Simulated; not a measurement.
# Br4Zn8N4, a composed functional: a self-consistent calculation at fixed positions

Program: an electronic-structure code (development build), plane waves with its own PAW datasets. The cell matches entry 4003882 of the Crystallography Open Database, at 1.015 times its volume per atom.

## Input

Lengths are in Å, energies in eV and positions fractional. Keys for the starting density, mixing and convergence are left out.

```yaml
crystal:
  lattice:
    - [6.252751, 0.0, 0.0]
    - [0.0, 7.687808, 0.0]
    - [0.0, 0.0, 6.124118]
  atoms:
    - { symbol: Br, position: [0.41911, 0.37961, 0.37573] }
    - { symbol: Br, position: [0.58089, 0.62039, 0.87573] }
    - { symbol: Br, position: [0.08089, 0.87961, 0.87573] }
    - { symbol: Br, position: [0.91911, 0.12039, 0.37573] }
    - { symbol: Zn, position: [0.63142, 0.68223, 0.344] }
    - { symbol: Zn, position: [0.36858, 0.31777, 0.844] }
    - { symbol: Zn, position: [0.86858, 0.18223, 0.844] }
    - { symbol: Zn, position: [0.13142, 0.81777, 0.344] }
    - { symbol: Zn, position: [0.482, 0.96882, 0.6555] }
    - { symbol: Zn, position: [0.518, 0.03118, 0.1555] }
    - { symbol: Zn, position: [0.018, 0.46882, 0.1555] }
    - { symbol: Zn, position: [0.982, 0.53118, 0.6555] }
    - { symbol: "N", position: [0.432, 0.8735, 0.3745] }
    - { symbol: "N", position: [0.568, 0.1265, 0.8745] }
    - { symbol: "N", position: [0.068, 0.3735, 0.8745] }
    - { symbol: "N", position: [0.932, 0.6265, 0.3745] }
kpoints:
  mp_grid: { grid: [3, 3, 3], shift: [0.5, 0.5, 0.0] }
magnetization:
  spin_polarized: false
scf:
  occupations: { method: methfessel_paxton, width: 0.0278 }
  lower_state_search: "off"
hamiltonian:
  pseudopotentials: { kind: paw }
  xc:
    exchange: { pbe: { weight: 1.0, kappa: 0.718, mu: 0.1073 } }
    correlation: { pbe: { weight: 1.0, beta: 0.0703 } }
basis:
  ecutwfc: 420
```

## Result

- Free energy: -38517.7685 eV per cell, -2407.3605 eV per atom (its zero depends on the PAW datasets)
- Energy extrapolated to zero smearing: -38517.7685 eV per cell
- Valence electrons: 144
- k-points at the start of the run: 8
- Spin: not polarised

Electrons near each atom are the smooth valence density's integral over a sphere (radii in Å: Br 1.40, Zn 1.40, N 1.02). The spheres may overlap, only waves up to 11 Å⁻¹ are summed, and the values aren't ionic charges.

| Atom | Electrons |
|---|---|
| Br 1 | 6.03 |
| Br 2 | 6.03 |
| Br 3 | 6.03 |
| Br 4 | 6.03 |
| Zn 5 | 11.53 |
| Zn 6 | 11.53 |
| Zn 7 | 11.53 |
| Zn 8 | 11.53 |
| Zn 9 | 11.66 |
| Zn 10 | 11.66 |
| Zn 11 | 11.66 |
| Zn 12 | 11.66 |
| N 13 | 4.92 |
| N 14 | 4.92 |
| N 15 | 4.92 |
| N 16 | 4.92 |

Long-wave Fourier components of the smooth valence density, as its integral over the cell times exp(-iG·r), in electrons:

| h k l | d, Å | Re | Im |
|---|---|---|---|
| 1 1 0 | 4.851 | -26.7 | 0.00 |
| 1 -1 0 | 4.851 | -26.7 | 0.00 |
| 0 1 1 | 4.790 | 23.4 | -24.1 |
| 0 1 -1 | 4.790 | -23.4 | -24.1 |
| 0 2 0 | 3.844 | 10.6 | 0.00 |
| 1 1 1 | 3.803 | -5.30 | 7.85 |
| 1 1 -1 | 3.803 | 5.30 | 7.85 |
| 1 -1 1 | 3.803 | -5.30 | 7.85 |
| 1 -1 -1 | 3.803 | 5.30 | 7.85 |
| 1 2 0 | 3.275 | 33.5 | 0.00 |
| 1 -2 0 | 3.275 | -33.5 | 0.00 |
| 2 0 0 | 3.126 | 46.4 | 0.00 |
| 0 0 2 | 3.062 | -25.5 | 26.0 |
| 2 1 0 | 2.896 | 27.2 | 0.00 |

This state isn't known to be the ground state.
